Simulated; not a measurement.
# Sn2Ti2Co4, PBE: a self-consistent calculation at fixed positions

Program: an electronic-structure code (development build), plane waves with its own PAW datasets. The cell is disordered. It was generated, and needn't be a real material.

## Input

Lengths are in Å, energies in eV and positions fractional. Keys for the starting density, mixing and convergence are left out.

```yaml
crystal:
  lattice:
    - [4.576299, -0.631269, 0.549918]
    - [-0.003087, 4.925127, -0.177141]
    - [-0.177108, -0.429856, 5.141522]
  atoms:
    - { symbol: Sn, position: [0.102887, 0.806813, 0.420308] }
    - { symbol: Sn, position: [0.637997, 0.984033, 0.371241] }
    - { symbol: Ti, position: [0.246121, 0.313535, 0.33389] }
    - { symbol: Ti, position: [0.896631, 0.132931, 0.802941] }
    - { symbol: Co, position: [0.139862, 0.588449, 0.983205] }
    - { symbol: Co, position: [0.713245, 0.467589, 0.546446] }
    - { symbol: Co, position: [0.374486, 0.962358, 0.792377] }
    - { symbol: Co, position: [0.665681, 0.683731, 0.970611] }
kpoints:
  mp_grid: { grid: [4, 4, 4], shift: [0.5, 0.5, 0.5] }
magnetization:
  spin_polarized: false
scf:
  occupations: { method: fermi_dirac }
  lower_state_search: "off"
hamiltonian:
  pseudopotentials: { kind: paw }
  xc: pbe
basis:
  ecutwfc: 420
```

## Result

- Free energy: -37546.7131 eV per cell, -4693.3391 eV per atom (its zero depends on the PAW datasets)
- Energy extrapolated to zero smearing: -37546.5478 eV per cell
- Valence electrons: 120
- k-points at the start of the run: 32
- Spin: not polarised

Electrons near each atom are the smooth valence density's integral over a sphere (radii in Å: Sn 1.40, Ti 1.40, Co 1.39). The spheres may overlap, only waves up to 11 Å⁻¹ are summed, and the values aren't ionic charges.

| Atom | Electrons |
|---|---|
| Sn 1 | 13.10 |
| Sn 2 | 12.98 |
| Ti 3 | 11.14 |
| Ti 4 | 11.25 |
| Co 5 | 16.93 |
| Co 6 | 16.97 |
| Co 7 | 17.08 |
| Co 8 | 16.93 |

Long-wave Fourier components of the smooth valence density, as the integral over the cell of the density times exp(-iG·r), in electrons:

| h k l | d, Å | Re | Im |
|---|---|---|---|
| 0 0 1 | 5.109 | 0.04 | 10.7 |
| 0 1 0 | 4.851 | -1.37 | 17.5 |
| 1 0 0 | 4.591 | -2.47 | 3.28 |
| 0 1 -1 | 3.723 | -5.50 | 10.1 |
| 1 -1 0 | 3.576 | -10.4 | -4.58 |
| 1 0 1 | 3.559 | -2.97 | -12.1 |
| 0 1 1 | 3.344 | -7.50 | 22.7 |
| 1 0 -1 | 3.287 | 6.56 | -4.44 |
| 1 -1 1 | 3.146 | 5.73 | 9.25 |
| 1 1 0 | 3.136 | -9.19 | -8.61 |
| 1 -1 -1 | 2.753 | -6.55 | 27.3 |
| 1 1 -1 | 2.691 | -33.8 | -5.11 |
| 1 1 1 | 2.656 | 10.7 | 7.69 |
| 0 0 2 | 2.555 | 16.9 | 28.3 |

This state isn't known to be the ground state. Spin polarisation was switched off, and a magnetic state may lie much lower.
